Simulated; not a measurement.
# Ba2O6NH3, a composed functional: a self-consistent calculation at fixed positions

Program: an electronic-structure code (development build), plane waves with its own PAW datasets. The cell is a crystal's, with a point defect. It was generated, and needn't be a real material.

## Input

Lengths are in Å, energies in eV and positions fractional. Keys for the starting density, mixing and convergence are left out.

```yaml
crystal:
  lattice:
    - [3.551946, 5.954315, -0.145192]
    - [-3.546814, 5.951352, -0.150468]
    - [0.002905, -0.093984, 3.841224]
  atoms:
    - { symbol: Ba, position: [0.320665, 0.349419, 0.986336] }
    - { symbol: Ba, position: [0.676894, 0.650052, 0.998059] }
    - { symbol: O, position: [0.175541, 0.007487, 0.026299] }
    - { symbol: O, position: [0.002378, 0.827846, 0.005374] }
    - { symbol: O, position: [0.803968, 0.182844, 0.987762] }
    - { symbol: O, position: [0.981587, 0.014481, 0.030916] }
    - { symbol: O, position: [0.446071, 0.541602, 0.501388] }
    - { symbol: "N", position: [0.559028, 0.003424, 0.519755] }
    - { symbol: O, position: [0.008542, 0.433607, 0.482453] }
    - { symbol: H, position: [0.309315, 0.697678, 0.498685] }
    - { symbol: H, position: [0.682225, 0.9869, 0.495294] }
    - { symbol: H, position: [0.001783, 0.309455, 0.498917] }
kpoints:
  mp_grid: { grid: [3, 3, 5], shift: [0.5, 0.0, 0.0] }
magnetization:
  spin_polarized: false
scf:
  occupations: { method: fermi_dirac }
  lower_state_search: "off"
hamiltonian:
  pseudopotentials: { kind: paw }
  xc: { exchange: rpbe, correlation: lyp }
basis:
  ecutwfc: 420
```

## Result

- Free energy: -15752.4671 eV per cell, -1312.7056 eV per atom (its zero depends on the PAW datasets)
- Energy extrapolated to zero smearing: -15752.3421 eV per cell
- Valence electrons: 64
- k-points at the start of the run: 23
- Spin: not polarised

Electrons near each atom are the smooth valence density's integral over a sphere (radii in Å: Ba 1.40, O 0.95, N 1.02, H 0.66). The spheres may overlap, only waves up to 11 Å⁻¹ are summed, and the values aren't ionic charges.

| Atom | Electrons |
|---|---|
| Ba 1 | 7.39 |
| Ba 2 | 7.37 |
| O 3 | 5.81 |
| O 4 | 6.06 |
| O 5 | 6.01 |
| O 6 | 6.75 |
| O 7 | 5.76 |
| N 8 | 5.06 |
| O 9 | 5.92 |
| H 10 | 0.89 |
| H 11 | 1.46 |
| H 12 | 1.30 |

Long-wave Fourier components of the smooth valence density, as its integral over the cell times exp(-iG·r), in electrons:

| h k l | d, Å | Re | Im |
|---|---|---|---|
| 1 0 0 | 6.098 | 4.80 | 0.17 |
| 0 1 0 | 6.093 | 1.32 | -1.81 |
| 1 1 0 | 5.947 | 4.89 | 0.47 |
| 0 0 1 | 3.838 | 12.7 | -1.05 |
| 1 -1 0 | 3.549 | 9.19 | 3.79 |
| 2 1 0 | 3.463 | 6.14 | -2.06 |
| 1 2 0 | 3.460 | 8.39 | 2.74 |
| 1 1 -1 | 3.300 | 13.4 | 1.22 |
| 0 1 -1 | 3.287 | 12.7 | 0.84 |
| 1 0 -1 | 3.284 | 12.8 | 3.51 |
| 1 0 1 | 3.213 | 11.0 | -1.23 |
| 0 1 1 | 3.209 | 13.4 | -0.78 |
| 1 1 1 | 3.155 | 10.8 | -0.65 |
| 2 0 0 | 3.049 | 8.24 | -0.18 |

This state isn't known to be the ground state.
